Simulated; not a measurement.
# N3Ca3B, PBE: a self-consistent calculation at fixed positions

Program: an electronic-structure code (development build), plane waves with its own PAW datasets. The cell is strained, with displaced atoms. It was generated, and needn't be a real material. It carries a charge of -1 e.

## Input

Lengths are in Å, energies in eV and positions fractional. Keys for the starting density, mixing and convergence are left out.

```yaml
crystal:
  lattice:
    - [3.565484, -0.00112, -0.02557]
    - [-0.00112, 3.467618, -0.009864]
    - [-0.05917, -0.022826, 8.29647]
  atoms:
    - { symbol: "N", position: [0.9525, 0.003431, 0.349527] }
    - { symbol: "N", position: [0.984619, 0.04509, 0.643463] }
    - { symbol: Ca, position: [0.498357, 0.531492, 0.277614] }
    - { symbol: Ca, position: [0.48117, 0.483637, 0.723371] }
    - { symbol: "N", position: [0.490021, 0.488158, 0.989316] }
    - { symbol: Ca, position: [0.012943, 0.986705, 0.994147] }
    - { symbol: B, position: [0.002005, 0.950033, 0.498606] }
kpoints:
  mp_grid: { grid: [5, 5, 2], shift: [0.0, 0.0, 0.5] }
magnetization:
  spin_polarized: false
scf:
  occupations: { method: methfessel_paxton, width: 0.0428 }
  lower_state_search: "off"
hamiltonian:
  pseudopotentials: { kind: paw }
  xc: pbe
total_charge: -1
basis:
  ecutwfc: 420
```

## Result

- Free energy: -6754.6012 eV per cell, -964.9430 eV per atom (its zero depends on the PAW datasets)
- Energy extrapolated to zero smearing: -6754.6010 eV per cell
- Valence electrons: 49
- k-points at the start of the run: 25
- Spin: not polarised

Electrons near each atom are the smooth valence density's integral over a sphere (radii in Å: N 1.02, Ca 1.40, B 1.15). The spheres may overlap, only waves up to 11 Å⁻¹ are summed, and the values aren't ionic charges.

| Atom | Electrons |
|---|---|
| N 1 | 5.24 |
| N 2 | 5.26 |
| Ca 3 | 8.72 |
| Ca 4 | 8.81 |
| N 5 | 4.82 |
| Ca 6 | 8.72 |
| B 7 | 5.17 |

Long-wave Fourier components of the smooth valence density, as the integral over the cell of the density times exp(-iG·r), in electrons:

| h k l | d, Å | Re | Im |
|---|---|---|---|
| 0 0 1 | 8.296 | 2.37 | 0.53 |
| 0 0 2 | 4.148 | -2.32 | 1.12 |
| 1 0 0 | 3.565 | -1.06 | -0.08 |
| 0 1 0 | 3.468 | -1.03 | 0.15 |
| 1 0 -1 | 3.293 | -3.01 | -1.46 |
| 1 0 1 | 3.259 | -0.36 | -1.45 |
| 0 1 -1 | 3.206 | -4.14 | 0.72 |
| 0 1 1 | 3.193 | 0.94 | -0.01 |
| 0 0 3 | 2.765 | 18.8 | 1.61 |
| 1 0 -2 | 2.723 | 11.9 | -0.09 |
| 1 0 2 | 2.685 | 10.3 | -0.69 |
| 0 1 -2 | 2.668 | 12.1 | 0.30 |
| 0 1 2 | 2.653 | 9.40 | 0.29 |
| 1 -1 0 | 2.487 | 23.4 | 2.03 |

This state isn't known to be the ground state.
